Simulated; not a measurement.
# CuO2Na4, PBE: a self-consistent calculation at fixed positions

Program: an electronic-structure code (development build), plane waves with its own PAW datasets. The system is an isolated atom, molecule or cluster in a periodic box.

## Input

Lengths are in Å, energies in eV and positions fractional. Keys for the starting density, mixing and convergence are left out.

```yaml
crystal:
  lattice:
    - [11.237409, 0.0, 0.0]
    - [0.0, 10.179353, 0.0]
    - [0.0, 0.0, 12.806862]
  atoms:
    - { symbol: Cu, position: [0.499269393, 0.601800406, 0.413535679], spin: 1 }
    - { symbol: O, position: [0.499222243, 0.550843417, 0.549948694] }
    - { symbol: O, position: [0.495575599, 0.651618692, 0.276905954] }
    - { symbol: Na, position: [0.315579519, 0.634720998, 0.597180401] }
    - { symbol: Na, position: [0.49947844, 0.492207374, 0.723094046] }
    - { symbol: Na, position: [0.412870432, 0.348381308, 0.534769808] }
    - { symbol: Na, position: [0.684420481, 0.452082972, 0.553760618] }
kpoints:
  mp_grid: { grid: [1, 1, 1], shift: [0.0, 0.0, 0.0] }
magnetization:
  spin_polarized: true
scf:
  occupations: { method: gaussian, width: 0.0627 }
hamiltonian:
  pseudopotentials: { kind: paw }
  xc: pbe
total_charge: 1
basis:
  ecutwfc: 420
```

## Result

- Free energy: -13698.2385 eV per cell, -1956.8912 eV per atom (its zero depends on the PAW datasets)
- Energy extrapolated to zero smearing: -13698.2287 eV per cell
- Valence electrons: 66
- k-points at the start of the run: 1
- Spin: collinear
- Total spin moment of the cell: about 2.0 μB

Electrons near each atom are the smooth valence density's integral over a sphere (radii in Å: Cu 1.40, O 0.95, Na 1.40). The spheres may overlap, only waves up to 11 Å⁻¹ are summed, and the values aren't ionic charges. The spin moments are the program's own, from other spheres that don't overlap.

| Atom | Electrons | Spin moment, μB |
|---|---|---|
| Cu 1 | 18.98 | 0.26 |
| O 2 | 5.60 | 0.05 |
| O 3 | 5.34 | 0.73 |
| Na 4 | 8.20 | 0.01 |
| Na 5 | 8.24 | 0.03 |
| Na 6 | 8.25 | 0.02 |
| Na 7 | 8.20 | 0.01 |

Long-wave Fourier components of the smooth valence density, as its integral over the cell times exp(-iG·r), in electrons:

| h k l | d, Å | Re | Im |
|---|---|---|---|
| 0 0 1 | 12.807 | -47.4 | 4.04 |
| 1 0 0 | 11.237 | -53.4 | -4.71 |
| 0 1 0 | 10.179 | -51.0 | 14.4 |
| 1 0 1 | 8.447 | 39.3 | 4.07 |
| 1 0 -1 | 8.447 | 34.1 | 2.70 |
| 0 1 1 | 7.969 | 45.6 | -13.8 |
| 0 1 -1 | 7.969 | 27.3 | -2.30 |
| 1 1 0 | 7.544 | 45.8 | -12.3 |
| 1 -1 0 | 7.544 | 36.9 | 13.5 |
| 1 1 1 | 6.500 | -42.6 | 12.3 |
| 1 1 -1 | 6.500 | -20.3 | 2.23 |
| 1 -1 1 | 6.500 | -15.8 | -7.86 |
| 1 -1 -1 | 6.500 | -34.1 | -6.42 |
| 0 0 2 | 6.403 | 16.1 | -4.79 |

This state isn't known to be the ground state.
